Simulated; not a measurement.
# AgBr4O4N2, r2SCAN with spin-orbit coupling: a self-consistent calculation at fixed positions

Program: an electronic-structure code (development build), plane waves with its own PAW datasets. The cell is a known structure type with other elements put in, at an estimated volume. It was generated, and needn't be a real material.

## Input

Lengths are in Å, energies in eV and positions fractional. Keys for the starting density, mixing and convergence are left out.

```yaml
crystal:
  lattice:
    - [6.751714, 0.0, 0.0]
    - [-3.030944, 6.08285, 0.0]
    - [-0.671645, -1.535482, 7.465552]
  atoms:
    - { symbol: Ag, position: [0.0, 0.5, 0.0] }
    - { symbol: Br, position: [0.39814, 0.68329, 0.85688] }
    - { symbol: Br, position: [0.60186, 0.31671, 0.14312] }
    - { symbol: Br, position: [0.23119, 0.73768, 0.34545] }
    - { symbol: Br, position: [0.76881, 0.26232, 0.65455] }
    - { symbol: O, position: [0.9535, 0.7287, 0.9661] }
    - { symbol: O, position: [0.0465, 0.2713, 0.0339] }
    - { symbol: O, position: [0.2349, 0.2661, 0.4337] }
    - { symbol: O, position: [0.7651, 0.7339, 0.5663] }
    - { symbol: "N", position: [0.2121, 0.0633, 0.7371] }
    - { symbol: "N", position: [0.7879, 0.9367, 0.2629] }
kpoints:
  mp_grid: { grid: [3, 3, 3], shift: [0.0, 0.5, 0.0] }
magnetization:
  noncollinear: true
  spin_orbit: true
scf:
  occupations: { method: fermi_dirac, width: 0.0961 }
hamiltonian:
  pseudopotentials: { kind: paw_fr }
  xc: r2scan
basis:
  ecutwfc: 500
```

## Result

- Free energy: -21757.6530 eV per cell, -1977.9685 eV per atom (its zero depends on the PAW datasets)
- Energy extrapolated to zero smearing: -21757.2509 eV per cell
- Valence electrons: 81
- k-points at the start of the run: 14
- Spin: spinor wavefunctions, with every site's spin moment under 0.01 μB

Electrons near each atom are the smooth valence density's integral over a sphere (radii in Å: Ag 1.40, Br 1.40, O 0.95, N 1.02). The spheres may overlap, only waves up to 11 Å⁻¹ are summed, and the values aren't ionic charges.

| Atom | Electrons |
|---|---|
| Ag 1 | 18.85 |
| Br 2 | 5.76 |
| Br 3 | 5.76 |
| Br 4 | 5.74 |
| Br 5 | 5.74 |
| O 6 | 5.45 |
| O 7 | 5.45 |
| O 8 | 5.06 |
| O 9 | 5.06 |
| N 10 | 3.88 |
| N 11 | 3.88 |

Long-wave Fourier components of the smooth valence density, as its integral over the cell times exp(-iG·r), in electrons:

| h k l | d, Å | Re | Im |
|---|---|---|---|
| 0 0 1 | 7.466 | 18.1 | 0.00 |
| 0 1 0 | 5.958 | -16.5 | 0.00 |
| 1 0 0 | 5.955 | 22.9 | 0.00 |
| 1 -1 0 | 5.757 | -11.9 | 0.00 |
| 0 1 -1 | 5.195 | -16.9 | 0.00 |
| 1 0 -1 | 5.096 | 19.7 | 0.00 |
| 1 -1 1 | 4.628 | -17.6 | 0.00 |
| 1 -1 -1 | 4.493 | -21.4 | 0.00 |
| 1 0 1 | 4.312 | 18.2 | 0.00 |
| 0 1 1 | 4.257 | -20.0 | 0.00 |
| 0 0 2 | 3.733 | 17.9 | 0.00 |
| 0 1 -2 | 3.496 | -10.5 | 0.00 |
| 1 1 0 | 3.480 | -14.9 | 0.00 |
| 1 1 -1 | 3.454 | -17.4 | 0.00 |

A later search on this cell and these settings reached a state 843 meV per atom lower, so the state above isn't the ground state.
